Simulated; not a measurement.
# Ir2Co2, PBE: a self-consistent calculation at fixed positions

Program: an electronic-structure code (development build), plane waves with its own PAW datasets. The cell is a known structure type with other elements put in, at an estimated volume, with no exact symmetry. It was generated, and needn't be a real material.

## Input

Lengths are in Å, energies in eV and positions fractional. Keys for the starting density, mixing and convergence are left out.

```yaml
crystal:
  lattice:
    - [5.221066, -0.073648, -0.062096]
    - [-0.036824, 2.709114, -0.083191]
    - [-0.042504, -0.11389, 3.599939]
  atoms:
    - { symbol: Ir, position: [0.2471185, 0.517227, 0.495218] }
    - { symbol: Co, position: [0.006603, 0.998362, 0.990481], spin: 2.53, spin_axis: [0.33572, 0.63186, 0.6986] }
    - { symbol: Ir, position: [0.7471185, 0.517227, 0.495218] }
    - { symbol: Co, position: [0.506603, 0.998362, 0.990481], spin: 2.53, spin_axis: [0.56007, -0.20004, -0.80393] }
kpoints:
  mp_grid: { grid: [4, 7, 5], shift: [0.0, 0.0, 0.5] }
magnetization:
  noncollinear: true
  spin_orbit: false
scf:
  occupations: { method: fermi_dirac, width: 0.0849 }
hamiltonian:
  pseudopotentials: { kind: paw }
  xc: pbe
basis:
  ecutwfc: 420
```

## Result

The moments were held by a constraint that the input above leaves out: spin_locking {"lock_directions": true}.

- Free energy: -34122.6070 eV per cell, -8530.6517 eV per atom (its zero depends on the PAW datasets)
- Energy extrapolated to zero smearing: -34122.5399 eV per cell
- Valence electrons: 68
- k-points at the start of the run: 71
- Spin: spinor wavefunctions
- Total spin moment of the cell: about (1.2, 0.6, -0.1) μB

Electrons near each atom are the smooth valence density's integral over a sphere (radii in Å: Ir 1.40, Co 1.39). The spheres may overlap, only waves up to 11 Å⁻¹ are summed, and the values aren't ionic charges. The spin moments are the program's own, under a smooth weight round each atom that overlaps its neighbours', so an atom can show some of a neighbour's spin and they needn't add up to the total.

| Atom | Electrons | Spin moment (x, y, z), μB |
|---|---|---|
| Ir 1 | 16.23 | 0.08, 0.05, 0.01 |
| Co 2 | 17.05 | 0.40, 0.73, 0.80 |
| Ir 3 | 16.23 | 0.09, 0.03, -0.03 |
| Co 4 | 17.05 | 0.65, -0.23, -0.93 |

Long-wave Fourier components of the smooth valence density, as its integral over the cell times exp(-iG·r), in electrons:

| h k l | d, Å | Re | Im |
|---|---|---|---|
| 0 0 1 | 3.594 | 4.17 | 0.94 |
| 0 1 0 | 2.704 | 6.12 | 2.18 |
| 2 0 0 | 2.609 | 6.16 | -2.55 |
| 0 1 -1 | 2.229 | 34.2 | -2.90 |
| 2 0 -1 | 2.137 | 32.6 | -2.79 |
| 0 1 1 | 2.099 | 32.0 | 0.43 |
| 2 0 1 | 2.087 | 31.8 | 0.35 |
| 2 -1 0 | 1.905 | 28.4 | -0.21 |
| 2 1 0 | 1.851 | 27.4 | -1.99 |
| 0 0 2 | 1.797 | 26.2 | 2.61 |
| 2 -1 1 | 1.702 | 8.37 | -1.95 |
| 2 1 -1 | 1.688 | 8.17 | -1.33 |
| 2 -1 -1 | 1.666 | 8.14 | -3.31 |
| 2 1 1 | 1.607 | 8.32 | 0.10 |
